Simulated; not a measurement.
# Pb2Au2Dy2, a composed functional: a self-consistent calculation at fixed positions

Program: an electronic-structure code (development build), plane waves with its own PAW datasets. The cell is a known structure type with other elements put in, at an estimated volume. It was generated, and needn't be a real material.

## Input

Lengths are in Å, energies in eV and positions fractional. Keys for the starting density, mixing and convergence are left out.

```yaml
crystal:
  lattice:
    - [4.738691, 0.0, 0.0]
    - [-2.369345, 4.103829, 0.0]
    - [0.0, 0.0, 7.828347]
  atoms:
    - { symbol: Pb, position: [0.3333, 0.6667, 0.48] }
    - { symbol: Pb, position: [0.6666, 0.3333, 0.98] }
    - { symbol: Au, position: [0.3333, 0.6667, 0.046] }
    - { symbol: Au, position: [0.6666, 0.3333, 0.546] }
    - { symbol: Dy, position: [0.0, 0.0, 0.0] }
    - { symbol: Dy, position: [0.0, 0.0, 0.5] }
kpoints:
  mp_grid: { grid: [5, 5, 3], shift: [0.0, 0.0, 0.5] }
magnetization:
  spin_polarized: false
scf:
  occupations: { method: fermi_dirac }
  lower_state_search: "off"
hamiltonian:
  pseudopotentials: { kind: paw }
  xc: { exchange: { slater: 0.54, rpbe: 0.46 }, correlation: pbe }
basis:
  ecutwfc: 420
```

## Result

- Free energy: -70196.0368 eV per cell, -11699.3395 eV per atom (its zero depends on the PAW datasets)
- Energy extrapolated to zero smearing: -70195.2764 eV per cell
- Valence electrons: 106
- k-points at the start of the run: 24
- Spin: not polarised

Electrons near each atom are the smooth valence density's integral over a sphere (radii in Å: Pb 1.40, Au 1.40, Dy 1.40). The spheres may overlap, only waves up to 11 Å⁻¹ are summed, and the values aren't ionic charges.

| Atom | Electrons |
|---|---|
| Pb 1 | 12.38 |
| Pb 2 | 12.38 |
| Au 3 | 18.05 |
| Au 4 | 18.05 |
| Dy 5 | 18.27 |
| Dy 6 | 18.27 |

Long-wave Fourier components of the smooth valence density, as the integral over the cell of the density times exp(-iG·r), in electrons:

| h k l | d, Å | Re | Im |
|---|---|---|---|
| 0 1 0 | 4.104 | 5.96 | 0.00 |
| 1 0 0 | 4.104 | 5.94 | -0.01 |
| 1 -1 0 | 4.104 | 5.94 | -0.01 |
| 0 0 2 | 3.914 | 71.9 | -10.8 |
| 0 1 1 | 3.635 | 8.58 | 7.17 |
| 0 1 -1 | 3.635 | -8.58 | 7.17 |
| 1 0 1 | 3.635 | -8.58 | -7.18 |
| 1 0 -1 | 3.635 | 8.58 | -7.17 |
| 1 -1 1 | 3.635 | 8.58 | 7.18 |
| 1 -1 -1 | 3.635 | -8.58 | 7.17 |
| 0 1 2 | 2.832 | 8.53 | 4.25 |
| 0 1 -2 | 2.832 | 8.53 | -4.25 |
| 1 0 2 | 2.832 | 8.53 | 4.25 |
| 1 0 -2 | 2.832 | 8.53 | -4.26 |

This state isn't known to be the ground state. Spin polarisation was switched off, and a magnetic state may lie much lower.
